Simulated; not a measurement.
# LaTl3, r2SCAN: a self-consistent calculation at fixed positions

Program: an electronic-structure code (development build), plane waves with its own PAW datasets. The cell is a known structure type with other elements put in, then strained and with its atoms displaced. It was generated, and needn't be a real material.

## Input

Lengths are in Å, energies in eV and positions fractional. Keys for the starting density, mixing and convergence are left out.

```yaml
crystal:
  lattice:
    - [4.749051, -0.010381, -0.032283]
    - [-0.010381, 4.765601, -0.000665]
    - [-0.032283, -0.000665, 4.755229]
  atoms:
    - { symbol: La, position: [0.034137, 0.081205, 0.975903] }
    - { symbol: Tl, position: [0.015582, 0.415508, 0.426079] }
    - { symbol: Tl, position: [0.554329, 0.074844, 0.465765] }
    - { symbol: Tl, position: [0.43497, 0.519548, 0.008148] }
kpoints:
  mp_grid: { grid: [4, 4, 4], shift: [0.5, 0.5, 0.0] }
magnetization:
  spin_polarized: false
scf:
  occupations: { method: fermi_dirac }
  lower_state_search: "off"
hamiltonian:
  pseudopotentials: { kind: paw }
  xc: r2scan
basis:
  ecutwfc: 500
```

## Result

- Free energy: -40639.4669 eV per cell, -10159.8667 eV per atom (its zero depends on the PAW datasets)
- Energy extrapolated to zero smearing: -40639.4305 eV per cell
- Valence electrons: 50
- k-points at the start of the run: 32
- Spin: not polarised

Electrons near each atom are the smooth valence density's integral over a sphere (radii in Å: La 1.40, Tl 1.40). The spheres may overlap, only waves up to 11 Å⁻¹ are summed, and the values aren't ionic charges.

| Atom | Electrons |
|---|---|
| La 1 | 8.41 |
| Tl 2 | 11.59 |
| Tl 3 | 11.45 |
| Tl 4 | 11.46 |

Long-wave Fourier components of the smooth valence density, as its integral over the cell times exp(-iG·r), in electrons:

| h k l | d, Å | Re | Im |
|---|---|---|---|
| 0 1 0 | 4.766 | -3.38 | -11.7 |
| 0 0 1 | 4.755 | -1.63 | -5.95 |
| 1 0 0 | 4.749 | -1.69 | -3.09 |
| 1 0 -1 | 3.383 | -2.52 | -5.12 |
| 1 -1 0 | 3.371 | -2.78 | 8.95 |
| 0 1 -1 | 3.366 | -2.33 | 3.04 |
| 0 1 1 | 3.365 | -6.57 | 8.05 |
| 1 1 0 | 3.357 | -1.50 | 1.37 |
| 1 0 1 | 3.337 | -2.11 | -6.78 |
| 1 -1 -1 | 2.762 | 17.7 | -2.17 |
| 1 1 -1 | 2.755 | 17.5 | -6.06 |
| 1 -1 1 | 2.738 | 20.5 | 5.38 |
| 1 1 1 | 2.729 | 17.7 | 1.06 |
| 0 2 0 | 2.383 | 11.7 | -3.01 |

This state isn't known to be the ground state.
